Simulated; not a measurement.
# Pd, r2SCAN: a self-consistent calculation at fixed positions

Program: an electronic-structure code (development build), plane waves with its own PAW datasets. The cell is a known structure type with other elements put in, at an estimated volume. It was generated, and needn't be a real material.

## Input

Lengths are in Å, energies in eV and positions fractional. Keys for the starting density, mixing and convergence are left out.

```yaml
crystal:
  lattice:
    - [0.0, 1.967419, 1.967419]
    - [1.967419, 0.0, 1.967419]
    - [1.967419, 1.967419, 0.0]
  atoms:
    - { symbol: Pd, position: [0.0, 0.0, 0.0] }
kpoints:
  mp_grid: { grid: [8, 8, 8], shift: [0.0, 0.0, 0.0] }
magnetization:
  spin_polarized: false
scf:
  occupations: { method: fermi_dirac }
  lower_state_search: "off"
hamiltonian:
  pseudopotentials: { kind: paw }
  xc: r2scan
basis:
  ecutwfc: 500
```

## Result

- Free energy: -6985.7489 eV per cell, -6985.7489 eV per atom (its zero depends on the PAW datasets)
- Energy extrapolated to zero smearing: -6985.7205 eV per cell
- Valence electrons: 18
- k-points at the start of the run: 29
- Spin: not polarised

Electrons near each atom are the smooth valence density's integral over a sphere (radii in Å: Pd 1.40). The spheres may overlap, only waves up to 11 Å⁻¹ are summed, and the values aren't ionic charges.

| Atom | Electrons |
|---|---|
| Pd 1 | 17.32 |

Long-wave Fourier components of the smooth valence density, as its integral over the cell times exp(-iG·r), in electrons:

| h k l | d, Å | Re | Im |
|---|---|---|---|
| 1 1 1 | 2.272 | 8.81 | 0.00 |
| 0 0 1 | 2.272 | 8.81 | 0.00 |
| 0 1 0 | 2.272 | 8.81 | 0.00 |
| 1 0 0 | 2.272 | 8.81 | 0.00 |
| 0 1 1 | 1.967 | 7.23 | 0.00 |
| 1 0 1 | 1.967 | 7.23 | 0.00 |
| 1 1 0 | 1.967 | 7.23 | 0.00 |
| 0 1 -1 | 1.391 | 3.44 | 0.00 |
| 1 0 -1 | 1.391 | 3.44 | 0.00 |
| 1 1 2 | 1.391 | 3.44 | 0.00 |
| 1 2 1 | 1.391 | 3.44 | 0.00 |
| 1 -1 0 | 1.391 | 3.44 | 0.00 |
| 2 1 1 | 1.391 | 3.44 | 0.00 |
| 0 1 2 | 1.186 | 1.94 | 0.00 |

This state isn't known to be the ground state.
